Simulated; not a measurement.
# Cs2B2H8, a composed functional: a self-consistent calculation at fixed positions

Program: an electronic-structure code (development build), plane waves with its own PAW datasets. The cell is a known structure type with other elements put in, at an estimated volume, with no exact symmetry. It was generated, and needn't be a real material.

## Input

Lengths are in Å, energies in eV and positions fractional. Keys for the starting density, mixing and convergence are left out.

```yaml
crystal:
  lattice:
    - [5.82240997, -0.00365088, 0.01624722]
    - [-0.00365088, 5.76789072, 0.02533689]
    - [0.01183672, 0.01845889, 4.27437155]
  atoms:
    - { symbol: Cs, position: [0.244834, 0.260807, 0.320003] }
    - { symbol: Cs, position: [0.770409, 0.726128, 0.639428] }
    - { symbol: B, position: [0.264962, 0.733749, 0.971645] }
    - { symbol: B, position: [0.740062, 0.228302, 0.013755] }
    - { symbol: H, position: [0.416815, 0.749459, 0.183574] }
    - { symbol: H, position: [0.756719, 0.407135, 0.152806] }
    - { symbol: H, position: [0.065985, 0.768409, 0.153448] }
    - { symbol: H, position: [0.747657, 0.12493, 0.149149] }
    - { symbol: H, position: [0.908874, 0.273336, 0.832399] }
    - { symbol: H, position: [0.260724, 0.58486, 0.794191] }
    - { symbol: H, position: [0.563946, 0.284362, 0.837887] }
    - { symbol: H, position: [0.254948, 0.932234, 0.860609] }
kpoints:
  mp_grid: { grid: [3, 3, 4], shift: [0.5, 0.5, 0.5] }
magnetization:
  spin_polarized: false
scf:
  occupations: { method: fermi_dirac, width: 0.0302 }
  lower_state_search: "off"
hamiltonian:
  pseudopotentials: { kind: paw }
  xc:
    exchange: { pbe: { weight: 1.0, kappa: 1.27, mu: 0.1474 } }
    correlation: lda
basis:
  ecutwfc: 420
```

## Result

- Free energy: -11778.4663 eV per cell, -981.5389 eV per atom (its zero depends on the PAW datasets)
- Energy extrapolated to zero smearing: -11778.4663 eV per cell
- Valence electrons: 32
- k-points at the start of the run: 18
- Spin: not polarised

Electrons near each atom are the smooth valence density's integral over a sphere (radii in Å: Cs 1.40, B 1.15, H 0.66). The spheres may overlap, only waves up to 11 Å⁻¹ are summed, and the values aren't ionic charges.

| Atom | Electrons |
|---|---|
| Cs 1 | 6.75 |
| Cs 2 | 6.74 |
| B 3 | 3.43 |
| B 4 | 3.94 |
| H 5 | 0.77 |
| H 6 | 0.82 |
| H 7 | 0.71 |
| H 8 | 1.17 |
| H 9 | 0.77 |
| H 10 | 0.85 |
| H 11 | 0.75 |
| H 12 | 0.79 |

Long-wave Fourier components of the smooth valence density, as its integral over the cell times exp(-iG·r), in electrons:

| h k l | d, Å | Re | Im |
|---|---|---|---|
| 1 0 0 | 5.822 | 0.56 | 0.04 |
| 0 1 0 | 5.768 | -1.61 | -0.38 |
| 0 0 1 | 4.274 | 2.47 | -0.45 |
| 1 -1 0 | 4.100 | 2.02 | -0.72 |
| 1 1 0 | 4.095 | -1.94 | 0.18 |
| 1 0 1 | 3.455 | -5.16 | -0.33 |
| 0 1 1 | 3.449 | -4.92 | -1.67 |
| 1 0 -1 | 3.436 | 3.96 | -0.61 |
| 0 1 -1 | 3.420 | 6.20 | -0.63 |
| 1 1 1 | 2.972 | 7.58 | 0.46 |
| 1 -1 -1 | 2.962 | -8.10 | 0.65 |
| 1 -1 1 | 2.955 | -6.47 | -0.13 |
| 1 1 -1 | 2.942 | 7.33 | -0.30 |
| 2 0 0 | 2.911 | -9.56 | 1.02 |

This state isn't known to be the ground state.
